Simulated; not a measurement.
# Sr2Cu2O4, a composed functional: a self-consistent calculation at fixed positions

Program: an electronic-structure code (development build), plane waves with its own PAW datasets. The cell is strained, with displaced atoms. It was generated, and needn't be a real material.

## Input

Lengths are in Å, energies in eV and positions fractional. Keys for the starting density, mixing and convergence are left out.

```yaml
crystal:
  lattice:
    - [3.608847, 0.029879, 0.056537]
    - [1.736007, -8.387042, 0.056447]
    - [-0.062183, 0.013535, -4.059881]
  atoms:
    - { symbol: Sr, position: [0.327621, 0.358362, 0.719508] }
    - { symbol: Sr, position: [0.686142, 0.717721, 0.293323] }
    - { symbol: Cu, position: [0.023002, 0.892883, 0.830243] }
    - { symbol: Cu, position: [0.001915, 0.109312, 0.258209] }
    - { symbol: O, position: [0.05607, 0.072798, 0.828475] }
    - { symbol: O, position: [0.089992, 0.919497, 0.347101] }
    - { symbol: O, position: [0.106285, 0.666942, 0.736667] }
    - { symbol: O, position: [0.802181, 0.379823, 0.232287] }
kpoints:
  mp_grid: { grid: [5, 2, 5], shift: [0.5, 0.5, 0.5] }
magnetization:
  spin_polarized: false
scf:
  occupations: { method: gaussian, width: 0.0489 }
  lower_state_search: "off"
hamiltonian:
  pseudopotentials: { kind: paw }
  xc:
    exchange: { pbe: { weight: 1.0, kappa: 0.622, mu: 0.187 } }
    correlation: lda
basis:
  ecutwfc: 420
```

## Result

- Free energy: -22701.3423 eV per cell, -2837.6678 eV per atom (its zero depends on the PAW datasets)
- Energy extrapolated to zero smearing: -22701.3373 eV per cell
- Valence electrons: 82
- k-points at the start of the run: 25
- Spin: not polarised

Electrons near each atom are the smooth valence density's integral over a sphere (radii in Å: Sr 1.40, Cu 1.40, O 0.95). The spheres may overlap, only waves up to 11 Å⁻¹ are summed, and the values aren't ionic charges.

| Atom | Electrons |
|---|---|
| Sr 1 | 8.00 |
| Sr 2 | 8.14 |
| Cu 3 | 20.15 |
| Cu 4 | 19.81 |
| O 5 | 5.91 |
| O 6 | 5.84 |
| O 7 | 5.66 |
| O 8 | 5.55 |

Long-wave Fourier components of the smooth valence density, as its integral over the cell times exp(-iG·r), in electrons:

| h k l | d, Å | Re | Im |
|---|---|---|---|
| 0 1 0 | 8.401 | 24.1 | 2.91 |
| 0 2 0 | 4.200 | 3.20 | 4.65 |
| 0 0 1 | 4.058 | 3.74 | -1.60 |
| 0 1 -1 | 3.664 | 18.3 | 3.61 |
| 0 1 1 | 3.644 | -6.95 | -0.89 |
| 1 0 0 | 3.539 | 40.3 | -4.85 |
| 1 1 0 | 3.515 | 29.4 | -3.66 |
| 1 -1 0 | 3.056 | 29.0 | -7.08 |
| 1 2 0 | 3.010 | 12.7 | -7.57 |
| 0 2 -1 | 2.929 | 20.5 | 3.06 |
| 0 2 1 | 2.908 | -14.7 | 5.11 |
| 0 3 0 | 2.800 | 1.83 | -8.58 |
| 1 0 -1 | 2.706 | -8.43 | -0.36 |
| 1 1 -1 | 2.700 | 31.9 | 2.15 |

This state isn't known to be the ground state.
